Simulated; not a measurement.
# S2Ta2O6, a composed functional: a self-consistent calculation at fixed positions

Program: an electronic-structure code (development build), plane waves with its own PAW datasets. The cell is a known structure type with other elements put in, at an estimated volume. It was generated, and needn't be a real material.

## Input

Lengths are in Å, energies in eV and positions fractional. Keys for the starting density, mixing and convergence are left out.

```yaml
crystal:
  lattice:
    - [2.708499, 4.691252, 0.0]
    - [-2.708499, 4.691252, 0.0]
    - [0.0, -3.127501, 4.828769]
  atoms:
    - { symbol: S, position: [0.2808, 0.2808, 0.8424] }
    - { symbol: S, position: [0.7808, 0.7808, 0.3424] }
    - { symbol: Ta, position: [0.0009, 0.0009, 0.0027] }
    - { symbol: Ta, position: [0.5009, 0.5009, 0.5027] }
    - { symbol: O, position: [0.11927, 0.3637, 0.2094] }
    - { symbol: O, position: [0.72643, 0.11927, 0.2094] }
    - { symbol: O, position: [0.3637, 0.72643, 0.2094] }
    - { symbol: O, position: [0.22643, 0.8637, 0.7094] }
    - { symbol: O, position: [0.8637, 0.61927, 0.7094] }
    - { symbol: O, position: [0.61927, 0.22643, 0.7094] }
kpoints:
  mp_grid: { grid: [3, 3, 2], shift: [0, 0, 0] }
magnetization:
  spin_polarized: false
scf:
  occupations: { method: gaussian, width: 0.0218 }
hamiltonian:
  pseudopotentials: { kind: paw }
  xc: { preset: r2scan0, exx: 0.18 }
basis:
  ecutwfc: 500
```

## Result

The hybrid ran on the mesh above. Its free energy and density were then corrected to a 4×4×4 mesh, by adding the change that an r2SCAN run showed between the two meshes.

- Free energy: -25096.6657 eV per cell, -2509.6666 eV per atom (its zero depends on the PAW datasets)
- Valence electrons: 74
- k-points at the start of the run: 8
- Spin: not polarised

Electrons near each atom are the smooth valence density's integral over a sphere (radii in Å: S 1.32, Ta 1.40, O 0.95). The spheres may overlap, only waves up to 11 Å⁻¹ are summed, and the values aren't ionic charges.

| Atom | Electrons |
|---|---|
| S 1 | 5.05 |
| S 2 | 5.05 |
| Ta 3 | 11.21 |
| Ta 4 | 11.21 |
| O 5 | 5.71 |
| O 6 | 5.71 |
| O 7 | 5.71 |
| O 8 | 5.71 |
| O 9 | 5.71 |
| O 10 | 5.71 |

Long-wave Fourier components of the smooth valence density, as its integral over the cell times exp(-iG·r), in electrons:

| h k l | d, Å | Re | Im |
|---|---|---|---|
| 1 1 0 | 3.938 | 13.9 | 4.23 |
| 0 1 -1 | 3.938 | 13.8 | -4.25 |
| 1 0 -1 | 3.938 | 13.8 | -4.25 |
| 0 1 1 | 2.867 | 11.2 | -3.72 |
| 1 0 1 | 2.867 | 11.2 | -3.72 |
| 1 1 -2 | 2.867 | 11.2 | 3.75 |
| 1 2 -1 | 2.708 | 3.96 | 0.01 |
| 2 1 -1 | 2.708 | 3.96 | 0.01 |
| 1 -1 0 | 2.708 | 3.96 | 0.00 |
| 0 1 -2 | 2.465 | -0.02 | 0.03 |
| 1 0 -2 | 2.465 | 0.02 | -0.03 |
| 0 0 2 | 2.414 | -10.9 | -9.03 |
| 1 2 0 | 2.362 | 17.0 | 4.50 |
| 1 2 -2 | 2.362 | -16.9 | 4.45 |

This state isn't known to be the ground state.
